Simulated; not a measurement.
# Te3Be9Sb2, r2SCAN: a self-consistent calculation at fixed positions

Program: an electronic-structure code (development build), plane waves with its own PAW datasets. The cell is a known structure type with other elements put in, at an estimated volume, with no exact symmetry. It was generated, and needn't be a real material.

## Input

Lengths are in Å, energies in eV and positions fractional. Keys for the starting density, mixing and convergence are left out.

```yaml
crystal:
  lattice:
    - [2.95563803, 5.38881208, -0.10622569]
    - [-3.08039109, 5.46083845, 0.04484061]
    - [-0.18494981, -0.04339012, 7.66561183]
  atoms:
    - { symbol: Te, position: [0.327105, 0.342912, 0.318305] }
    - { symbol: Te, position: [0.684653, 0.664668, 0.678859] }
    - { symbol: Be, position: [0.369378, 0.844116, 0.321537] }
    - { symbol: Be, position: [0.809332, 0.347518, 0.331262] }
    - { symbol: Be, position: [0.849238, 0.785164, 0.336398] }
    - { symbol: Be, position: [0.201146, 0.135527, 0.670332] }
    - { symbol: Be, position: [0.149789, 0.645432, 0.66929] }
    - { symbol: Be, position: [0.64169, 0.193708, 0.683915] }
    - { symbol: Be, position: [0.479173, 0.530017, 0.991147] }
    - { symbol: Be, position: [0.003942, 0.467514, 0.014628] }
    - { symbol: Be, position: [0.516556, 0.997643, 0.006017] }
    - { symbol: Te, position: [0.011724, 0.986824, 0.011356] }
    - { symbol: Sb, position: [0.339354, 0.327808, 0.815205] }
    - { symbol: Sb, position: [0.657344, 0.655748, 0.176899] }
kpoints:
  mp_grid: { grid: [4, 4, 3], shift: [0.5, 0.5, 0.5] }
magnetization:
  spin_polarized: false
scf:
  occupations: { method: fermi_dirac }
  lower_state_search: "off"
hamiltonian:
  pseudopotentials: { kind: paw }
  xc: r2scan
basis:
  ecutwfc: 500
```

## Result

- Free energy: -34801.5652 eV per cell, -2485.8261 eV per atom (its zero depends on the PAW datasets)
- Energy extrapolated to zero smearing: -34801.4613 eV per cell
- Valence electrons: 96
- k-points at the start of the run: 24
- Spin: not polarised

Electrons near each atom are the smooth valence density's integral over a sphere (radii in Å: Te 1.40, Be 1.31, Sb 1.40). The spheres may overlap, only waves up to 11 Å⁻¹ are summed, and the values aren't ionic charges.

| Atom | Electrons |
|---|---|
| Te 1 | 14.06 |
| Te 2 | 14.06 |
| Be 3 | 1.96 |
| Be 4 | 1.80 |
| Be 5 | 1.66 |
| Be 6 | 1.62 |
| Be 7 | 1.84 |
| Be 8 | 1.96 |
| Be 9 | 1.90 |
| Be 10 | 1.75 |
| Be 11 | 1.85 |
| Te 12 | 14.06 |
| Sb 13 | 14.11 |
| Sb 14 | 14.20 |

Long-wave Fourier components of the smooth valence density, as its integral over the cell times exp(-iG·r), in electrons:

| h k l | d, Å | Re | Im |
|---|---|---|---|
| 0 0 1 | 7.658 | 13.9 | -0.92 |
| 1 1 0 | 5.423 | -12.6 | -0.01 |
| 0 1 0 | 5.324 | -14.0 | 0.89 |
| 1 0 0 | 5.217 | -12.1 | -0.73 |
| 1 1 -1 | 4.452 | 14.3 | 1.97 |
| 0 1 1 | 4.450 | 12.3 | 1.39 |
| 1 0 -1 | 4.413 | 10.5 | -0.79 |
| 1 1 1 | 4.401 | 10.3 | -3.78 |
| 0 1 -1 | 4.296 | 10.3 | 0.17 |
| 1 0 1 | 4.218 | 8.94 | -1.05 |
| 0 0 2 | 3.829 | -17.3 | -2.61 |
| 0 1 2 | 3.166 | 46.2 | 1.16 |
| 1 0 -2 | 3.161 | -3.25 | 1.44 |
| 1 1 -2 | 3.146 | 45.6 | 0.00 |

This state isn't known to be the ground state.
